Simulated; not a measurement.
# Sc4Ge4Au4, a composed functional: a self-consistent calculation at fixed positions

Program: an electronic-structure code (development build), plane waves with its own PAW datasets. The cell is a slab in vacuum. It was generated, and needn't be a real material.

## Input

Lengths are in Å, energies in eV and positions fractional. Keys for the starting density, mixing and convergence are left out.

```yaml
crystal:
  lattice:
    - [4.362748, 0.0, 0.0]
    - [2.243828, -3.804223, 0.0]
    - [0.0, 0.0, 23.132209]
  atoms:
    - { symbol: Sc, position: [0.975967, 0.028582, 0.030139] }
    - { symbol: Sc, position: [0.016328, 0.013584, 0.324138] }
    - { symbol: Sc, position: [0.040944, 0.971266, 0.183572] }
    - { symbol: Sc, position: [0.030196, 0.050114, 0.480908] }
    - { symbol: Ge, position: [0.228683, 0.344324, 0.116981] }
    - { symbol: Ge, position: [0.354163, 0.336326, 0.414824] }
    - { symbol: Ge, position: [0.659113, 0.638675, 0.281472] }
    - { symbol: Ge, position: [0.687569, 0.621617, 0.567424] }
    - { symbol: Au, position: [0.254245, 0.445861, 0.23239] }
    - { symbol: Au, position: [0.242616, 0.415227, 0.540168] }
    - { symbol: Au, position: [0.666878, 0.672783, 0.085396] }
    - { symbol: Au, position: [0.696771, 0.695781, 0.389544] }
kpoints:
  mp_grid: { grid: [5, 5, 1], shift: [0.5, 0.5, 0.0] }
magnetization:
  spin_polarized: false
scf:
  occupations: { method: fermi_dirac }
  lower_state_search: "off"
hamiltonian:
  pseudopotentials: { kind: paw }
  xc: { exchange: r2scan, correlation: pbesol }
basis:
  ecutwfc: 500
```

## Result

- Free energy: -78521.0386 eV per cell, -6543.4199 eV per atom (its zero depends on the PAW datasets)
- Energy extrapolated to zero smearing: -78520.9492 eV per cell
- Valence electrons: 176
- k-points at the start of the run: 13
- Spin: not polarised

Electrons near each atom are the smooth valence density's integral over a sphere (radii in Å: Sc 1.40, Ge 1.40, Au 1.40). The spheres may overlap, only waves up to 11 Å⁻¹ are summed, and the values aren't ionic charges.

| Atom | Electrons |
|---|---|
| Sc 1 | 9.30 |
| Sc 2 | 9.58 |
| Sc 3 | 9.69 |
| Sc 4 | 9.44 |
| Ge 5 | 13.34 |
| Ge 6 | 13.14 |
| Ge 7 | 13.31 |
| Ge 8 | 13.12 |
| Au 9 | 18.19 |
| Au 10 | 18.15 |
| Au 11 | 18.10 |
| Au 12 | 18.13 |

Long-wave Fourier components of the smooth valence density, as its integral over the cell times exp(-iG·r), in electrons:

| h k l | d, Å | Re | Im |
|---|---|---|---|
| 0 0 1 | 23.132 | -32.1 | -83.0 |
| 0 0 2 | 11.566 | 21.1 | -18.4 |
| 0 0 3 | 7.711 | -15.0 | -8.56 |
| 0 0 4 | 5.783 | -1.30 | -30.0 |
| 0 0 5 | 4.626 | -0.10 | 2.07 |
| 0 0 6 | 3.855 | -37.0 | -23.8 |
| 1 1 0 | 3.811 | -22.7 | -7.12 |
| 0 1 0 | 3.804 | -33.9 | 8.45 |
| 1 1 1 | 3.761 | 8.34 | 4.23 |
| 1 1 -1 | 3.761 | 10.9 | -11.1 |
| 1 0 0 | 3.758 | 2.62 | -5.77 |
| 0 1 1 | 3.754 | 22.7 | 13.0 |
| 0 1 -1 | 3.754 | 10.3 | -9.77 |
| 1 0 1 | 3.709 | 2.98 | 0.78 |

This state isn't known to be the ground state.
